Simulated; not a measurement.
# F6AgB, a composed functional: a self-consistent calculation at fixed positions

Program: an electronic-structure code (development build), plane waves with its own PAW datasets. The cell is a known structure type with other elements put in, then strained and with its atoms displaced. It was generated, and needn't be a real material.

## Input

Lengths are in Å, energies in eV and positions fractional. Keys for the starting density, mixing and convergence are left out.

```yaml
crystal:
  lattice:
    - [4.938777, -0.011215, 0.031189]
    - [-2.410078, 4.313215, -0.023816]
    - [0.100688, -2.578409, 4.552178]
  atoms:
    - { symbol: F, position: [0.250889, 0.870114, 0.744201] }
    - { symbol: F, position: [0.766543, 0.153921, 0.265193] }
    - { symbol: F, position: [0.596848, 0.457333, 0.774346] }
    - { symbol: F, position: [0.433781, 0.534858, 0.249272] }
    - { symbol: F, position: [0.809178, 0.110946, 0.723773] }
    - { symbol: F, position: [0.147509, 0.840998, 0.253302] }
    - { symbol: Ag, position: [0.990645, 0.973234, 0.968342] }
    - { symbol: B, position: [0.497854, 0.014257, 0.497408] }
kpoints:
  mp_grid: { grid: [4, 5, 4], shift: [0.5, 0.0, 0.0] }
magnetization:
  spin_polarized: false
scf:
  occupations: { method: fermi_dirac }
  lower_state_search: "off"
hamiltonian:
  pseudopotentials: { kind: paw }
  xc:
    exchange: { pbe: { weight: 1.0, kappa: 1.013, mu: 0.1788 } }
    correlation: pbe
basis:
  ecutwfc: 420
```

## Result

- Free energy: -12538.8317 eV per cell, -1567.3540 eV per atom (its zero depends on the PAW datasets)
- Energy extrapolated to zero smearing: -12538.7584 eV per cell
- Valence electrons: 64
- k-points at the start of the run: 40
- Spin: not polarised

Electrons near each atom are the smooth valence density's integral over a sphere (radii in Å: F 0.96, Ag 1.40, B 1.15). The spheres may overlap, only waves up to 11 Å⁻¹ are summed, and the values aren't ionic charges.

| Atom | Electrons |
|---|---|
| F 1 | 6.71 |
| F 2 | 6.63 |
| F 3 | 6.64 |
| F 4 | 6.57 |
| F 5 | 6.68 |
| F 6 | 6.64 |
| Ag 7 | 18.35 |
| B 8 | 2.41 |

Long-wave Fourier components of the smooth valence density, as its integral over the cell times exp(-iG·r), in electrons:

| h k l | d, Å | Re | Im |
|---|---|---|---|
| 0 0 1 | 4.546 | 12.3 | 2.80 |
| 1 0 0 | 4.175 | 9.09 | 2.67 |
| 1 -1 0 | 4.069 | 8.78 | -2.91 |
| 0 1 -1 | 4.029 | 8.38 | -1.88 |
| 0 1 0 | 3.744 | 18.8 | 2.56 |
| 1 -1 1 | 3.616 | 21.2 | -1.01 |
| 1 0 -1 | 3.537 | 17.7 | -1.14 |
| 1 0 1 | 2.757 | 7.20 | 1.16 |
| 1 -1 -1 | 2.662 | 8.74 | -4.29 |
| 0 1 -2 | 2.594 | 8.22 | -0.97 |
| 1 1 -1 | 2.489 | 4.57 | 1.08 |
| 1 -2 1 | 2.469 | -0.67 | 1.31 |
| 2 -1 0 | 2.468 | -7.62 | -0.78 |
| 0 1 1 | 2.371 | 9.22 | 5.83 |

This state isn't known to be the ground state.
